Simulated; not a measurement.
# Te8Al4Ca2, r2SCAN: a self-consistent calculation at fixed positions

Program: an electronic-structure code (development build), plane waves with its own PAW datasets. The cell is a known structure type with other elements put in, at an estimated volume. It was generated, and needn't be a real material.

## Input

Lengths are in Å, energies in eV and positions fractional. Keys for the starting density, mixing and convergence are left out.

```yaml
crystal:
  lattice:
    - [7.182082, 0.0, 0.0]
    - [0.0, 4.863934, 0.0]
    - [-1.796606, 0.0, 8.942403]
  atoms:
    - { symbol: Te, position: [0.6377, 0.25, 0.0746] }
    - { symbol: Te, position: [0.3623, 0.75, 0.9254] }
    - { symbol: Te, position: [0.1361, 0.25, 0.0713] }
    - { symbol: Te, position: [0.8639, 0.75, 0.9287] }
    - { symbol: Al, position: [0.3434, 0.25, 0.8882] }
    - { symbol: Al, position: [0.6566, 0.75, 0.1118] }
    - { symbol: Ca, position: [0.7309, 0.25, 0.4273] }
    - { symbol: Ca, position: [0.2691, 0.75, 0.5727] }
    - { symbol: Te, position: [0.5472, 0.25, 0.6968] }
    - { symbol: Te, position: [0.4528, 0.75, 0.3032] }
    - { symbol: Te, position: [0.0612, 0.25, 0.6934] }
    - { symbol: Te, position: [0.9388, 0.75, 0.3066] }
    - { symbol: Al, position: [0.8454, 0.25, 0.871] }
    - { symbol: Al, position: [0.1546, 0.75, 0.129] }
kpoints:
  mp_grid: { grid: [3, 4, 2], shift: [0.5, 0.0, 0.5] }
magnetization:
  spin_polarized: false
scf:
  occupations: { method: fermi_dirac, width: 0.0301 }
  lower_state_search: "off"
hamiltonian:
  pseudopotentials: { kind: paw }
  xc: r2scan
basis:
  ecutwfc: 500
```

## Result

- Free energy: -61763.7481 eV per cell, -4411.6963 eV per atom (its zero depends on the PAW datasets)
- Energy extrapolated to zero smearing: -61763.7480 eV per cell
- Valence electrons: 160
- k-points at the start of the run: 9
- Spin: not polarised

Electrons near each atom are the smooth valence density's integral over a sphere (radii in Å: Te 1.40, Al 1.40, Ca 1.40). The spheres may overlap, only waves up to 11 Å⁻¹ are summed, and the values aren't ionic charges.

| Atom | Electrons |
|---|---|
| Te 1 | 14.71 |
| Te 2 | 14.71 |
| Te 3 | 14.68 |
| Te 4 | 14.68 |
| Al 5 | 3.09 |
| Al 6 | 3.09 |
| Ca 7 | 8.44 |
| Ca 8 | 8.44 |
| Te 9 | 14.51 |
| Te 10 | 14.51 |
| Te 11 | 14.52 |
| Te 12 | 14.52 |
| Al 13 | 2.94 |
| Al 14 | 2.94 |

Long-wave Fourier components of the smooth valence density, as its integral over the cell times exp(-iG·r), in electrons:

| h k l | d, Å | Re | Im |
|---|---|---|---|
| 0 0 1 | 8.942 | 24.2 | 0.00 |
| 1 0 0 | 7.041 | -2.63 | 0.00 |
| 1 0 -1 | 6.152 | -7.83 | 0.00 |
| 1 0 1 | 5.068 | 10.6 | 0.00 |
| 0 0 2 | 4.471 | 1.05 | 0.00 |
| 0 1 1 | 4.273 | 21.5 | 0.00 |
| 0 1 -1 | 4.273 | -21.5 | 0.00 |
| 1 0 -2 | 4.164 | 12.4 | 0.00 |
| 1 1 0 | 4.002 | 11.7 | 0.00 |
| 1 -1 0 | 4.002 | -11.7 | 0.00 |
| 1 1 -1 | 3.816 | -11.5 | 0.00 |
| 1 -1 -1 | 3.816 | 11.5 | 0.00 |
| 2 0 -1 | 3.521 | -10.2 | 0.00 |
| 2 0 0 | 3.521 | 13.5 | 0.00 |

This state isn't known to be the ground state.
